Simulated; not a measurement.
# TiGaCo2, PBE: a self-consistent calculation at fixed positions

Program: an electronic-structure code (development build), plane waves with its own PAW datasets. The cell is strained, with displaced atoms. It was generated, and needn't be a real material.

## Input

Lengths are in Å, energies in eV and positions fractional. Keys for the starting density, mixing and convergence are left out.

```yaml
crystal:
  lattice:
    - [-0.013892, 2.932015, 2.941811]
    - [2.939942, -0.004773, 2.932691]
    - [2.940457, 2.923411, -0.005288]
  atoms:
    - { symbol: Ti, position: [0.552924, 0.437463, 0.528225] }
    - { symbol: Ga, position: [0.973179, 0.999357, 0.001599] }
    - { symbol: Co, position: [0.187577, 0.228061, 0.285971] }
    - { symbol: Co, position: [0.809106, 0.718144, 0.738401] }
kpoints:
  mp_grid: { grid: [5, 5, 5], shift: [0.0, 0.5, 0.5] }
magnetization:
  spin_polarized: false
scf:
  occupations: { method: fermi_dirac }
  lower_state_search: "off"
hamiltonian:
  pseudopotentials: { kind: paw }
  xc: pbe
basis:
  ecutwfc: 420
```

## Result

- Free energy: -16536.3347 eV per cell, -4134.0837 eV per atom (its zero depends on the PAW datasets)
- Energy extrapolated to zero smearing: -16536.2793 eV per cell
- Valence electrons: 59
- k-points at the start of the run: 63
- Spin: not polarised

Electrons near each atom are the smooth valence density's integral over a sphere (radii in Å: Ti 1.40, Ga 1.40, Co 1.39). The spheres may overlap, only waves up to 11 Å⁻¹ are summed, and the values aren't ionic charges.

| Atom | Electrons |
|---|---|
| Ti 1 | 11.37 |
| Ga 2 | 12.54 |
| Co 3 | 17.09 |
| Co 4 | 16.95 |

Long-wave Fourier components of the smooth valence density, as the integral over the cell of the density times exp(-iG·r), in electrons:

| h k l | d, Å | Re | Im |
|---|---|---|---|
| 1 0 0 | 3.406 | 12.1 | 4.38 |
| 0 0 1 | 3.393 | -2.19 | 1.64 |
| 0 1 0 | 3.392 | 1.48 | -3.19 |
| 1 1 1 | 3.385 | -3.74 | 1.96 |
| 0 1 1 | 2.947 | -8.48 | -0.77 |
| 1 1 0 | 2.940 | -7.05 | -2.23 |
| 1 0 1 | 2.930 | -9.13 | -0.50 |
| 1 0 -1 | 2.087 | 29.0 | 1.99 |
| 1 -1 0 | 2.083 | 28.6 | -4.97 |
| 2 1 1 | 2.077 | 27.5 | 2.01 |
| 1 2 1 | 2.076 | 30.6 | 7.77 |
| 0 1 -1 | 2.074 | 30.3 | 7.58 |
| 1 1 2 | 2.073 | 31.5 | 0.13 |
| 1 -1 -1 | 1.781 | -6.34 | 3.92 |

This state isn't known to be the ground state. Spin polarisation was switched off, and a magnetic state may lie much lower.
